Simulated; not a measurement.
# La4Pt4Si4, a composed functional: a self-consistent calculation at fixed positions

Program: an electronic-structure code (development build), plane waves with its own PAW datasets. The cell is a slab in vacuum. It was generated, and needn't be a real material.

## Input

Lengths are in Å, energies in eV and positions fractional. Keys for the starting density, mixing and convergence are left out.

```yaml
crystal:
  lattice:
    - [8.386188, 0.0, 0.0]
    - [0.048166, -4.280276, 0.0]
    - [0.0, 0.0, 23.17927458]
  atoms:
    - { symbol: La, position: [0.156372, 0.262123, 0.39616113] }
    - { symbol: La, position: [0.683812, 0.746357, 0.5235734] }
    - { symbol: La, position: [0.384947, 0.251443, 0.53735082] }
    - { symbol: La, position: [0.819058, 0.763615, 0.3667069] }
    - { symbol: Pt, position: [0.558469, 0.310047, 0.42588316] }
    - { symbol: Pt, position: [0.073613, 0.733672, 0.48458115] }
    - { symbol: Pt, position: [0.9638, 0.254192, 0.57821422] }
    - { symbol: Pt, position: [0.493316, 0.70994, 0.6332931] }
    - { symbol: Si, position: [0.673356, 0.164381, 0.61066983] }
    - { symbol: Si, position: [0.155744, 0.75966, 0.60249988] }
    - { symbol: Si, position: [0.868105, 0.185553, 0.45980352] }
    - { symbol: Si, position: [0.394824, 0.732824, 0.44430553] }
kpoints:
  mp_grid: { grid: [2, 4, 1], shift: [0.0, 0.5, 0.0] }
magnetization:
  spin_polarized: false
scf:
  occupations: { method: gaussian, width: 0.0116 }
  lower_state_search: "off"
hamiltonian:
  pseudopotentials: { kind: paw }
  xc: { exchange: b88, correlation: lda }
efield:
  axis: 3
  dipole_correction: true
  amplitude: 0.18
basis:
  ecutwfc: 420
```

## Result

- Free energy: -78592.0651 eV per cell, -6549.3388 eV per atom (its zero depends on the PAW datasets)
- Energy extrapolated to zero smearing: -78592.0636 eV per cell
- Valence electrons: 132
- k-points at the start of the run: 4
- Spin: not polarised

Electrons near each atom are the smooth valence density's integral over a sphere (radii in Å: La 1.40, Pt 1.40, Si 1.40). The spheres may overlap, only waves up to 11 Å⁻¹ are summed, and the values aren't ionic charges.

| Atom | Electrons |
|---|---|
| La 1 | 8.33 |
| La 2 | 8.44 |
| La 3 | 8.35 |
| La 4 | 8.25 |
| Pt 5 | 17.09 |
| Pt 6 | 16.92 |
| Pt 7 | 16.81 |
| Pt 8 | 16.86 |
| Si 9 | 3.29 |
| Si 10 | 2.92 |
| Si 11 | 3.42 |
| Si 12 | 3.54 |

Long-wave Fourier components of the smooth valence density, as its integral over the cell times exp(-iG·r), in electrons:

| h k l | d, Å | Re | Im |
|---|---|---|---|
| 0 0 1 | 23.179 | -112 | 4.04 |
| 0 0 2 | 11.590 | 63.4 | -5.06 |
| 1 0 0 | 8.386 | -2.75 | 5.37 |
| 1 0 1 | 7.886 | 1.70 | -10.1 |
| 1 0 -1 | 7.886 | -2.40 | 3.55 |
| 0 0 3 | 7.726 | -12.8 | 1.71 |
| 1 0 2 | 6.794 | 5.79 | 3.67 |
| 1 0 -2 | 6.794 | 9.08 | -6.44 |
| 0 0 4 | 5.795 | -17.7 | 4.19 |
| 1 0 3 | 5.682 | -14.6 | 11.1 |
| 1 0 -3 | 5.682 | -12.0 | -0.46 |
| 1 0 4 | 4.767 | 18.0 | -24.2 |
| 1 0 -4 | 4.767 | 9.23 | 11.1 |
| 0 0 5 | 4.636 | 22.7 | -8.56 |

This state isn't known to be the ground state.
